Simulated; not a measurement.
# S4SnF, PBE with spin-orbit coupling: a self-consistent calculation at fixed positions

Program: an electronic-structure code (development build), plane waves with its own PAW datasets. The cell is a known structure type with other elements put in, at an estimated volume. It was generated, and needn't be a real material.

## Input

Lengths are in Å, energies in eV and positions fractional. Keys for the starting density, mixing and convergence are left out.

```yaml
crystal:
  lattice:
    - [0.0, 5.516654, 0.0]
    - [5.516654, 0.0, 0.0]
    - [2.758327, 2.758327, -4.443344]
  atoms:
    - { symbol: S, position: [0.3691, 0.4359, 0.7396] }
    - { symbol: S, position: [0.5641, 0.1087, 0.2604] }
    - { symbol: S, position: [0.8913, 0.8245, 0.7396] }
    - { symbol: S, position: [0.1755, 0.6309, 0.2604] }
    - { symbol: Sn, position: [0.0, 0.0, 0.0] }
    - { symbol: F, position: [0.25, 0.75, 0.5] }
kpoints:
  mp_grid: { grid: [4, 4, 4], shift: [0.0, 0.0, 0.0] }
magnetization:
  noncollinear: true
  spin_orbit: true
scf:
  occupations: { method: fermi_dirac }
hamiltonian:
  pseudopotentials: { kind: paw_fr }
  xc: pbe
basis:
  ecutwfc: 420
```

## Result

- Free energy: -10436.0695 eV per cell, -1739.3449 eV per atom (its zero depends on the PAW datasets)
- Energy extrapolated to zero smearing: -10435.9667 eV per cell
- Valence electrons: 45
- k-points at the start of the run: 64 (the crystal's symmetry wasn't imposed)
- Spin: spinor wavefunctions, with every site's spin moment under 0.01 μB

Electrons near each atom are the smooth valence density's integral over a sphere (radii in Å: S 1.32, Sn 1.40, F 0.96). The spheres may overlap, only waves up to 11 Å⁻¹ are summed, and the values aren't ionic charges.

| Atom | Electrons |
|---|---|
| S 1 | 5.13 |
| S 2 | 5.13 |
| S 3 | 5.13 |
| S 4 | 5.13 |
| Sn 5 | 12.35 |
| F 6 | 6.67 |

Long-wave Fourier components of the smooth valence density, as its integral over the cell times exp(-iG·r), in electrons:

| h k l | d, Å | Re | Im |
|---|---|---|---|
| 0 1 0 | 4.687 | 9.07 | 8.56 |
| 0 1 1 | 4.687 | 9.07 | -8.56 |
| 1 0 0 | 4.687 | 9.07 | -8.56 |
| 1 0 1 | 4.687 | 9.07 | 8.56 |
| 0 0 1 | 4.443 | 3.39 | 0.00 |
| 1 1 1 | 3.901 | 3.54 | 0.00 |
| 1 -1 0 | 3.901 | 3.54 | 0.00 |
| 1 1 0 | 2.932 | 13.1 | 9.18 |
| 1 1 2 | 2.932 | 13.1 | -9.18 |
| 1 -1 1 | 2.932 | 13.1 | 9.18 |
| 1 -1 -1 | 2.932 | 13.1 | -9.18 |
| 0 2 1 | 2.758 | 4.81 | 0.00 |
| 2 0 1 | 2.758 | 4.81 | 0.00 |
| 0 1 2 | 2.610 | 7.89 | 3.61 |

This state isn't known to be the ground state.
